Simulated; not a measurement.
# Sr2Ga2H2Pr2, r2SCAN: a self-consistent calculation at fixed positions

Program: an electronic-structure code (development build), plane waves with its own PAW datasets. The cell is a known structure type with other elements put in, at an estimated volume. It was generated, and needn't be a real material.

## Input

Lengths are in Å, energies in eV and positions fractional. Keys for the starting density, mixing and convergence are left out.

```yaml
crystal:
  lattice:
    - [0.0, 7.80706663, 0.0]
    - [-2.2537066, 3.90353331, 5.38390621]
    - [2.2537066, 3.90353331, 5.38390621]
  atoms:
    - { symbol: Sr, position: [0.0, 0.0, 0.0] }
    - { symbol: Sr, position: [0.5, 0.5, 0.5] }
    - { symbol: Ga, position: [0.39195, 0.27465, 0.27475] }
    - { symbol: Ga, position: [0.89195, 0.77465, 0.77475] }
    - { symbol: H, position: [0.2151, 0.4515, 0.4516] }
    - { symbol: H, position: [0.7151, 0.9515, 0.9516] }
    - { symbol: Pr, position: [0.11115, 0.22225, 0.22215], spin: 2.0 }
    - { symbol: Pr, position: [0.61115, 0.72225, 0.72215], spin: -2.0 }
kpoints:
  mp_grid: { grid: [3, 4, 4], shift: [0.0, 0.0, 0.0] }
magnetization:
  spin_polarized: true
scf:
  occupations: { method: fermi_dirac }
hamiltonian:
  pseudopotentials: { kind: paw }
  xc: r2scan
basis:
  ecutwfc: 500
```

## Result

- Free energy: -28618.4679 eV per cell, -3577.3085 eV per atom (its zero depends on the PAW datasets)
- Energy extrapolated to zero smearing: -28618.3308 eV per cell
- Valence electrons: 74
- k-points at the start of the run: 26
- Spin: collinear
- Total spin moment of the cell: about 0.0 μB

Electrons near each atom are the smooth valence density's integral over a sphere (radii in Å: Sr 1.40, Ga 1.40, H 0.66, Pr 1.40). The spheres may overlap, only waves up to 11 Å⁻¹ are summed, and the values aren't ionic charges. The spin moments are the program's own, from other spheres that don't overlap.

| Atom | Electrons | Spin moment, μB |
|---|---|---|
| Sr 1 | 8.01 | -0.03 |
| Sr 2 | 8.01 | 0.03 |
| Ga 3 | 12.36 | 0.00 |
| Ga 4 | 12.36 | 0.00 |
| H 5 | 0.60 | -0.01 |
| H 6 | 0.60 | 0.01 |
| Pr 7 | 10.70 | 2.34 |
| Pr 8 | 10.70 | -2.34 |

Long-wave Fourier components of the smooth valence density, as its integral over the cell times exp(-iG·r), in electrons:

| h k l | d, Å | Re | Im |
|---|---|---|---|
| 0 1 1 | 5.384 | -23.9 | 1.44 |
| 1 1 0 | 3.904 | -6.86 | 6.25 |
| 1 0 1 | 3.904 | -6.83 | 6.25 |
| 2 1 1 | 3.904 | -6.84 | -6.25 |
| 1 0 -1 | 3.160 | 32.9 | -3.56 |
| 1 -1 0 | 3.160 | 32.8 | -3.57 |
| 1 2 1 | 3.160 | 14.4 | -5.69 |
| 1 1 2 | 3.160 | 14.4 | -5.69 |
| 2 0 0 | 3.160 | 14.4 | 5.71 |
| 2 2 2 | 3.160 | 32.8 | 3.56 |
| 0 2 2 | 2.692 | 30.4 | -2.39 |
| 0 1 -1 | 2.254 | 29.0 | 0.01 |
| 3 2 1 | 2.254 | 29.0 | 0.00 |
| 3 1 2 | 2.254 | 29.0 | 0.00 |

This state isn't known to be the ground state. An open f shell has many self-consistent states, and a run often ends in a higher one.
